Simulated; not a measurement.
# Sn12Fe6, PBE: a self-consistent calculation at fixed positions

Program: an electronic-structure code (development build), plane waves with its own PAW datasets. The cell is a slab in vacuum. It was generated, and needn't be a real material.

## Input

Lengths are in Å, energies in eV and positions fractional. Keys for the starting density, mixing and convergence are left out.

```yaml
crystal:
  lattice:
    - [5.335498, 0.0, 0.0]
    - [-1.471836, -5.008513, 0.0]
    - [0.0, 0.0, 21.420291]
  atoms:
    - { symbol: Sn, position: [0.807721, 0.578438, 0.038264] }
    - { symbol: Sn, position: [0.42618, 0.977539, 0.2274] }
    - { symbol: Sn, position: [0.960527, 0.391483, 0.406354] }
    - { symbol: Sn, position: [0.220483, 0.388889, 0.101804] }
    - { symbol: Sn, position: [0.865566, 0.755074, 0.311658] }
    - { symbol: Sn, position: [0.48258, 0.260582, 0.510801] }
    - { symbol: Sn, position: [0.859833, 0.81985, 0.153792] }
    - { symbol: Sn, position: [0.424734, 0.15956, 0.340621] }
    - { symbol: Sn, position: [0.103491, 0.55739, 0.538346] }
    - { symbol: Sn, position: [0.338423, 0.938021, 0.060164] }
    - { symbol: Sn, position: [0.011543, 0.321509, 0.262519] }
    - { symbol: Sn, position: [0.542467, 0.743262, 0.441671] }
    - { symbol: Fe, position: [0.735959, 0.276065, 0.139664] }
    - { symbol: Fe, position: [0.314109, 0.712034, 0.332346] }
    - { symbol: Fe, position: [0.96499, 0.147873, 0.530093] }
    - { symbol: Fe, position: [0.849124, 0.093737, 0.040271] }
    - { symbol: Fe, position: [0.518681, 0.492057, 0.226971] }
    - { symbol: Fe, position: [0.145843, 0.878961, 0.434739] }
kpoints:
  mp_grid: { grid: [4, 4, 1], shift: [0.0, 0.0, 0.0] }
magnetization:
  spin_polarized: false
scf:
  occupations: { method: fermi_dirac }
  lower_state_search: "off"
hamiltonian:
  pseudopotentials: { kind: paw }
  xc: pbe
basis:
  ecutwfc: 420
```

## Result

- Free energy: -99162.2394 eV per cell, -5509.0133 eV per atom (its zero depends on the PAW datasets)
- Energy extrapolated to zero smearing: -99161.8603 eV per cell
- Valence electrons: 264
- k-points at the start of the run: 10
- Spin: not polarised

Electrons near each atom are the smooth valence density's integral over a sphere (radii in Å: Sn 1.40, Fe 1.40). The spheres may overlap, only waves up to 11 Å⁻¹ are summed, and the values aren't ionic charges.

| Atom | Electrons |
|---|---|
| Sn 1 | 12.39 |
| Sn 2 | 12.46 |
| Sn 3 | 12.38 |
| Sn 4 | 12.42 |
| Sn 5 | 12.41 |
| Sn 6 | 12.28 |
| Sn 7 | 12.39 |
| Sn 8 | 12.56 |
| Sn 9 | 12.63 |
| Sn 10 | 12.33 |
| Sn 11 | 12.36 |
| Sn 12 | 12.40 |
| Fe 13 | 15.83 |
| Fe 14 | 16.22 |
| Fe 15 | 15.88 |
| Fe 16 | 15.71 |
| Fe 17 | 15.74 |
| Fe 18 | 15.84 |

Long-wave Fourier components of the smooth valence density, as the integral over the cell of the density times exp(-iG·r), in electrons:

| h k l | d, Å | Re | Im |
|---|---|---|---|
| 0 0 1 | 21.420 | -28.4 | -137 |
| 0 0 2 | 10.710 | 32.4 | -15.7 |
| 0 0 3 | 7.140 | -16.2 | -30.0 |
| 0 0 4 | 5.355 | 21.9 | -37.3 |
| 1 0 0 | 5.119 | 13.5 | -0.31 |
| 0 1 0 | 5.008 | -0.49 | -7.69 |
| 1 0 1 | 4.979 | -5.19 | 43.3 |
| 1 0 -1 | 4.979 | -6.12 | 22.7 |
| 0 1 1 | 4.877 | 10.1 | -3.61 |
| 0 1 -1 | 4.877 | -0.47 | -11.2 |
| 1 0 2 | 4.619 | 54.9 | -5.99 |
| 1 0 -2 | 4.619 | 4.05 | 9.31 |
| 0 1 2 | 4.537 | -17.0 | -8.02 |
| 0 1 -2 | 4.537 | 43.1 | -11.5 |

This state isn't known to be the ground state. Spin polarisation was switched off, and a magnetic state may lie much lower.
